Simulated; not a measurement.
# GeS3SeSrLi2, a composed functional: a self-consistent calculation at fixed positions

Program: an electronic-structure code (development build), plane waves with its own PAW datasets. The cell is a crystal's, with a point defect. It was generated, and needn't be a real material.

## Input

Lengths are in Å, energies in eV and positions fractional. Keys for the starting density, mixing and convergence are left out.

```yaml
crystal:
  lattice:
    - [-3.146912, 3.183545, 3.749001]
    - [3.281118, -3.185704, 3.864095]
    - [3.173207, 3.211999, -3.750823]
  atoms:
    - { symbol: Ge, position: [0.48377, 0.531233, 0.007429] }
    - { symbol: S, position: [0.150562, 0.570942, 0.947352] }
    - { symbol: Se, position: [0.436332, 0.44646, 0.584203] }
    - { symbol: S, position: [0.525363, 0.119894, 0.011375] }
    - { symbol: S, position: [0.869659, 0.917165, 0.421476] }
    - { symbol: Sr, position: [0.005489, 0.05399, 0.018249] }
    - { symbol: Li, position: [0.738395, 0.200995, 0.492488] }
    - { symbol: Li, position: [0.282833, 0.749194, 0.527769] }
kpoints:
  mp_grid: { grid: [4, 4, 4], shift: [0.5, 0.0, 0.5] }
magnetization:
  spin_polarized: false
scf:
  occupations: { method: fermi_dirac, width: 0.1447 }
  lower_state_search: "off"
hamiltonian:
  pseudopotentials: { kind: paw }
  xc:
    exchange: { pbe: { weight: 1.0, kappa: 1.105, mu: 0.1831 } }
    correlation: pbesol
total_charge: 2
basis:
  ecutwfc: 420
```

## Result

- Free energy: -16401.2210 eV per cell, -2050.1526 eV per atom (its zero depends on the PAW datasets)
- Energy extrapolated to zero smearing: -16401.0297 eV per cell
- Valence electrons: 62
- k-points at the start of the run: 32
- Spin: not polarised

Electrons near each atom are the smooth valence density's integral over a sphere (radii in Å: Ge 1.40, S 1.32, Se 1.40, Sr 1.40, Li 1.40). The spheres may overlap, only waves up to 11 Å⁻¹ are summed, and the values aren't ionic charges.

| Atom | Electrons |
|---|---|
| Ge 1 | 13.52 |
| S 2 | 5.51 |
| Se 3 | 15.07 |
| S 4 | 5.11 |
| S 5 | 5.21 |
| Sr 6 | 7.99 |
| Li 7 | 3.36 |
| Li 8 | 2.81 |

Long-wave Fourier components of the smooth valence density, as its integral over the cell times exp(-iG·r), in electrons:

| h k l | d, Å | Re | Im |
|---|---|---|---|
| 0 1 0 | 5.008 | -13.9 | -3.42 |
| 0 1 -1 | 4.898 | -0.22 | 10.7 |
| 1 0 0 | 4.894 | -16.6 | -6.33 |
| 1 0 -1 | 4.838 | -3.67 | 4.45 |
| 0 0 1 | 4.561 | 6.62 | 4.75 |
| 1 -1 0 | 4.523 | 23.1 | 8.15 |
| 1 1 -1 | 3.805 | 4.38 | -11.0 |
| 1 -1 -1 | 3.226 | 1.15 | -0.64 |
| 1 -1 1 | 3.198 | 0.57 | 4.39 |
| 1 1 0 | 2.957 | 23.8 | 12.0 |
| 0 2 -1 | 2.949 | 11.4 | -20.6 |
| 1 1 -2 | 2.887 | 16.6 | 15.2 |
| 2 0 -1 | 2.876 | 14.3 | -12.8 |
| 0 1 1 | 2.730 | 2.07 | -4.89 |

This state isn't known to be the ground state.
